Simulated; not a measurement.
# Ru3LuSi2, PBE with spin-orbit coupling: a self-consistent calculation at fixed positions

Program: an electronic-structure code (development build), plane waves with its own PAW datasets. The cell is a known structure type with other elements put in, at an estimated volume. It was generated, and needn't be a real material.

## Input

Lengths are in Å, energies in eV and positions fractional. Keys for the starting density, mixing and convergence are left out.

```yaml
crystal:
  lattice:
    - [2.966267, 5.137723, 0.0]
    - [-2.966267, 5.137723, 0.0]
    - [0.0, 0.0, 3.289672]
  atoms:
    - { symbol: Ru, position: [0.5, 0.5, 0.5] }
    - { symbol: Ru, position: [0.5, 0.0, 0.5] }
    - { symbol: Ru, position: [0.0, 0.5, 0.5] }
    - { symbol: Lu, position: [0.0, 0.0, 0.0] }
    - { symbol: Si, position: [0.3333, 0.3334, 0.0] }
    - { symbol: Si, position: [0.6666, 0.6667, 0.0] }
kpoints:
  mp_grid: { grid: [4, 4, 6], shift: [0.0, 0.0, 0.0] }
magnetization:
  noncollinear: true
  spin_orbit: true
scf:
  occupations: { method: fermi_dirac }
hamiltonian:
  pseudopotentials: { kind: paw_fr }
  xc: pbe
basis:
  ecutwfc: 420
```

## Result

- Free energy: -33665.1878 eV per cell, -5610.8646 eV per atom (its zero depends on the PAW datasets)
- Energy extrapolated to zero smearing: -33665.1296 eV per cell
- Valence electrons: 81
- k-points at the start of the run: 28
- Spin: spinor wavefunctions, with every site's spin moment under 0.01 μB

Electrons near each atom are the smooth valence density's integral over a sphere (radii in Å: Ru 1.40, Lu 1.40, Si 1.40). The spheres may overlap, only waves up to 11 Å⁻¹ are summed, and the values aren't ionic charges.

| Atom | Electrons |
|---|---|
| Ru 1 | 15.39 |
| Ru 2 | 15.39 |
| Ru 3 | 15.39 |
| Lu 4 | 22.67 |
| Si 5 | 4.17 |
| Si 6 | 4.17 |

Long-wave Fourier components of the smooth valence density, as the integral over the cell of the density times exp(-iG·r), in electrons:

| h k l | d, Å | Re | Im |
|---|---|---|---|
| 0 1 0 | 5.138 | 5.49 | 0.00 |
| 1 0 0 | 5.138 | 5.49 | 0.00 |
| 1 1 0 | 5.138 | 5.49 | 0.00 |
| 0 0 1 | 3.290 | -10.7 | 0.00 |
| 1 -1 0 | 2.966 | 9.35 | 0.00 |
| 1 2 0 | 2.966 | 9.35 | 0.00 |
| 2 1 0 | 2.966 | 9.35 | 0.00 |
| 0 1 1 | 2.770 | 24.4 | 0.00 |
| 0 1 -1 | 2.770 | 24.4 | 0.00 |
| 1 0 1 | 2.770 | 24.4 | 0.00 |
| 1 0 -1 | 2.770 | 24.4 | 0.00 |
| 1 1 1 | 2.770 | 24.4 | 0.00 |
| 1 1 -1 | 2.770 | 24.4 | 0.00 |
| 0 2 0 | 2.569 | 39.4 | 0.00 |

This state isn't known to be the ground state.
